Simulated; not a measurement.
# Mg2Sb2Ca, PBE: a self-consistent calculation at fixed positions

Program: an electronic-structure code (development build), plane waves with its own PAW datasets. The cell is a known structure type with other elements put in, then strained and with its atoms displaced. It was generated, and needn't be a real material.

## Input

Lengths are in Å, energies in eV and positions fractional. Keys for the starting density, mixing and convergence are left out.

```yaml
crystal:
  lattice:
    - [4.430243, -0.040516, 0.024525]
    - [-2.25021, 3.8334, -0.078697]
    - [0.040348, -0.126203, 7.357286]
  atoms:
    - { symbol: Mg, position: [0.3262, 0.596763, 0.618185] }
    - { symbol: Mg, position: [0.684878, 0.312607, 0.391191] }
    - { symbol: Sb, position: [0.659185, 0.298921, 0.748459] }
    - { symbol: Sb, position: [0.34937, 0.657773, 0.246333] }
    - { symbol: Ca, position: [0.015801, 0.011219, 0.012104] }
kpoints:
  mp_grid: { grid: [5, 5, 3], shift: [0.5, 0.0, 0.5] }
magnetization:
  spin_polarized: false
scf:
  occupations: { method: fermi_dirac }
  lower_state_search: "off"
hamiltonian:
  pseudopotentials: { kind: paw }
  xc: pbe
basis:
  ecutwfc: 420
```

## Result

- Free energy: -18636.3120 eV per cell, -3727.2624 eV per atom (its zero depends on the PAW datasets)
- Energy extrapolated to zero smearing: -18636.3116 eV per cell
- Valence electrons: 60
- k-points at the start of the run: 38
- Spin: not polarised

Electrons near each atom are the smooth valence density's integral over a sphere (radii in Å: Mg 1.40, Sb 1.40, Ca 1.40). The spheres may overlap, only waves up to 11 Å⁻¹ are summed, and the values aren't ionic charges.

| Atom | Electrons |
|---|---|
| Mg 1 | 9.13 |
| Mg 2 | 9.14 |
| Sb 3 | 13.41 |
| Sb 4 | 13.41 |
| Ca 5 | 8.47 |

Long-wave Fourier components of the smooth valence density, as the integral over the cell of the density times exp(-iG·r), in electrons:

| h k l | d, Å | Re | Im |
|---|---|---|---|
| 0 0 1 | 7.354 | -5.00 | -0.25 |
| 1 -1 0 | 3.860 | -10.5 | 3.70 |
| 0 1 0 | 3.811 | -11.9 | -4.46 |
| 1 0 0 | 3.800 | -12.1 | -0.10 |
| 0 0 2 | 3.677 | -12.2 | -1.82 |
| 1 -1 1 | 3.456 | 19.6 | -1.81 |
| 0 1 -1 | 3.432 | 2.33 | 2.44 |
| 1 0 -1 | 3.387 | 18.4 | -0.83 |
| 1 -1 -1 | 3.381 | 2.47 | -0.56 |
| 1 0 1 | 3.365 | 3.35 | -1.78 |
| 0 1 1 | 3.337 | 22.8 | 1.64 |
| 1 -1 2 | 2.699 | 23.7 | -6.17 |
| 0 1 -2 | 2.693 | 0.87 | -2.82 |
| 1 0 -2 | 2.653 | 25.2 | 0.00 |

This state isn't known to be the ground state.
